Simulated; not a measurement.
# Al2Fe2Ba3, PBE with spin-orbit coupling: a self-consistent calculation at fixed positions

Program: an electronic-structure code (development build), plane waves with its own PAW datasets. The cell is a known structure type with other elements put in, at an estimated volume. It was generated, and needn't be a real material.

## Input

Lengths are in Å, energies in eV and positions fractional. Keys for the starting density, mixing and convergence are left out.

```yaml
crystal:
  lattice:
    - [0.0, 0.0, 4.935412]
    - [4.335236, 0.0, 0.0]
    - [2.167618, 9.735879, -2.467706]
  atoms:
    - { symbol: Al, position: [0.4378, 0.0622, 0.8756] }
    - { symbol: Al, position: [0.5622, 0.9378, 0.1244] }
    - { symbol: Fe, position: [0.3629, 0.6371, 0.7258], spin: 4, spin_axis: [-0.87995, -0.37131, 0.29635] }
    - { symbol: Fe, position: [0.6371, 0.3629, 0.2742], spin: 4, spin_axis: [-0.87995, -0.37131, 0.29635] }
    - { symbol: Ba, position: [0.0, 0.5, 0.0] }
    - { symbol: Ba, position: [0.1829, 0.8171, 0.3658] }
    - { symbol: Ba, position: [0.8171, 0.1829, 0.6342] }
kpoints:
  mp_grid: { grid: [4, 4, 2], shift: [0.0, 0.5, 0.5] }
magnetization:
  noncollinear: true
  spin_orbit: true
scf:
  occupations: { method: fermi_dirac }
hamiltonian:
  pseudopotentials: { kind: paw_fr }
  xc: pbe
basis:
  ecutwfc: 420
```

## Result

- Free energy: -27896.8682 eV per cell, -3985.2669 eV per atom (its zero depends on the PAW datasets)
- Energy extrapolated to zero smearing: -27896.7084 eV per cell
- Valence electrons: 68
- k-points at the start of the run: 16
- Spin: spinor wavefunctions
- Total spin moment of the cell: about (-4.1, -0.2, 0.2) μB

Electrons near each atom are the smooth valence density's integral over a sphere (radii in Å: Al 1.40, Fe 1.40, Ba 1.40). The spheres may overlap, only waves up to 11 Å⁻¹ are summed, and the values aren't ionic charges. The spin moments are the program's own, under a smooth weight round each atom that overlaps its neighbours', so an atom can show some of a neighbour's spin and they needn't add up to the total.

| Atom | Electrons | Spin moment (x, y, z), μB |
|---|---|---|
| Al 1 | 2.14 | 0.06, 0.00, 0.00 |
| Al 2 | 2.14 | 0.06, 0.00, 0.00 |
| Fe 3 | 15.23 | -2.37, -0.13, 0.13 |
| Fe 4 | 15.23 | -2.37, -0.13, 0.13 |
| Ba 5 | 7.41 | 0.03, 0.00, 0.00 |
| Ba 6 | 7.40 | 0.05, 0.00, 0.00 |
| Ba 7 | 7.40 | 0.05, 0.00, 0.00 |

Long-wave Fourier components of the smooth valence density, as its integral over the cell times exp(-iG·r), in electrons:

| h k l | d, Å | Re | Im |
|---|---|---|---|
| 0 0 1 | 9.736 | -3.84 | 0.00 |
| 0 0 2 | 4.868 | -21.7 | 0.00 |
| 1 0 0 | 4.784 | -9.81 | 0.00 |
| 1 0 -1 | 4.784 | -9.81 | 0.00 |
| 0 1 0 | 4.232 | -15.8 | 0.00 |
| 0 1 1 | 4.232 | -15.8 | 0.00 |
| 1 0 1 | 3.929 | 16.6 | 0.00 |
| 1 0 -2 | 3.929 | 16.6 | 0.00 |
| 0 1 2 | 3.605 | 8.67 | 0.00 |
| 0 1 -1 | 3.605 | 8.67 | 0.00 |
| 1 1 0 | 3.257 | 26.3 | 0.00 |
| 1 -1 -1 | 3.257 | 26.3 | 0.00 |
| 0 0 3 | 3.245 | 19.9 | 0.00 |
| 1 1 1 | 3.089 | -12.7 | 0.00 |

This state isn't known to be the ground state.
